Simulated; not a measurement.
# F6CrCs2, PBE: a self-consistent calculation at fixed positions

Program: an electronic-structure code (development build), plane waves with its own PAW datasets. The cell is strained, with displaced atoms. It was generated, and needn't be a real material.

## Input

Lengths are in Å, energies in eV and positions fractional. Keys for the starting density, mixing and convergence are left out.

```yaml
crystal:
  lattice:
    - [0.039996, 4.506152, 4.594591]
    - [4.486224, 0.091491, 4.543097]
    - [4.580166, 4.5486, -0.002452]
  atoms:
    - { symbol: F, position: [0.820297, 0.183163, 0.202641] }
    - { symbol: F, position: [0.205696, 0.794561, 0.200468] }
    - { symbol: F, position: [0.208805, 0.811685, 0.765772] }
    - { symbol: F, position: [0.813281, 0.190511, 0.78613] }
    - { symbol: F, position: [0.179273, 0.193839, 0.812318] }
    - { symbol: F, position: [0.827076, 0.79333, 0.18384] }
    - { symbol: Cr, position: [0.011862, 0.992046, 0.005015] }
    - { symbol: Cs, position: [0.214561, 0.258207, 0.237342] }
    - { symbol: Cs, position: [0.743986, 0.734106, 0.788764] }
kpoints:
  mp_grid: { grid: [4, 4, 4], shift: [0.0, 0.0, 0.0] }
magnetization:
  spin_polarized: false
scf:
  occupations: { method: fermi_dirac }
  lower_state_search: "off"
hamiltonian:
  pseudopotentials: { kind: paw }
  xc: pbe
basis:
  ecutwfc: 420
```

## Result

- Free energy: -19576.2044 eV per cell, -2175.1338 eV per atom (its zero depends on the PAW datasets)
- Energy extrapolated to zero smearing: -19576.0170 eV per cell
- Valence electrons: 74
- k-points at the start of the run: 36
- Spin: not polarised

Electrons near each atom are the smooth valence density's integral over a sphere (radii in Å: F 0.96, Cr 1.40, Cs 1.40). The spheres may overlap, only waves up to 11 Å⁻¹ are summed, and the values aren't ionic charges.

| Atom | Electrons |
|---|---|
| F 1 | 6.75 |
| F 2 | 6.75 |
| F 3 | 6.69 |
| F 4 | 6.70 |
| F 5 | 6.78 |
| F 6 | 6.75 |
| Cr 7 | 16.19 |
| Cs 8 | 6.70 |
| Cs 9 | 6.69 |

Long-wave Fourier components of the smooth valence density, as its integral over the cell times exp(-iG·r), in electrons:

| h k l | d, Å | Re | Im |
|---|---|---|---|
| 0 0 1 | 5.274 | 24.8 | 0.03 |
| 1 1 1 | 5.271 | 21.2 | -0.33 |
| 1 0 0 | 5.207 | 27.4 | -1.50 |
| 0 1 0 | 5.129 | 24.0 | 1.02 |
| 1 1 0 | 4.570 | 17.1 | -3.23 |
| 0 1 1 | 4.511 | 15.4 | 1.41 |
| 1 0 1 | 4.480 | 15.6 | -1.47 |
| 1 0 -1 | 3.230 | 10.7 | 1.97 |
| 1 1 2 | 3.227 | 7.46 | -2.34 |
| 2 1 1 | 3.217 | 10.4 | -0.47 |
| 1 2 1 | 3.191 | 9.74 | 0.47 |
| 0 1 -1 | 3.181 | 9.11 | 0.25 |
| 1 -1 0 | 3.132 | 9.83 | 0.67 |
| 2 1 0 | 2.757 | 4.78 | -1.78 |

This state isn't known to be the ground state.
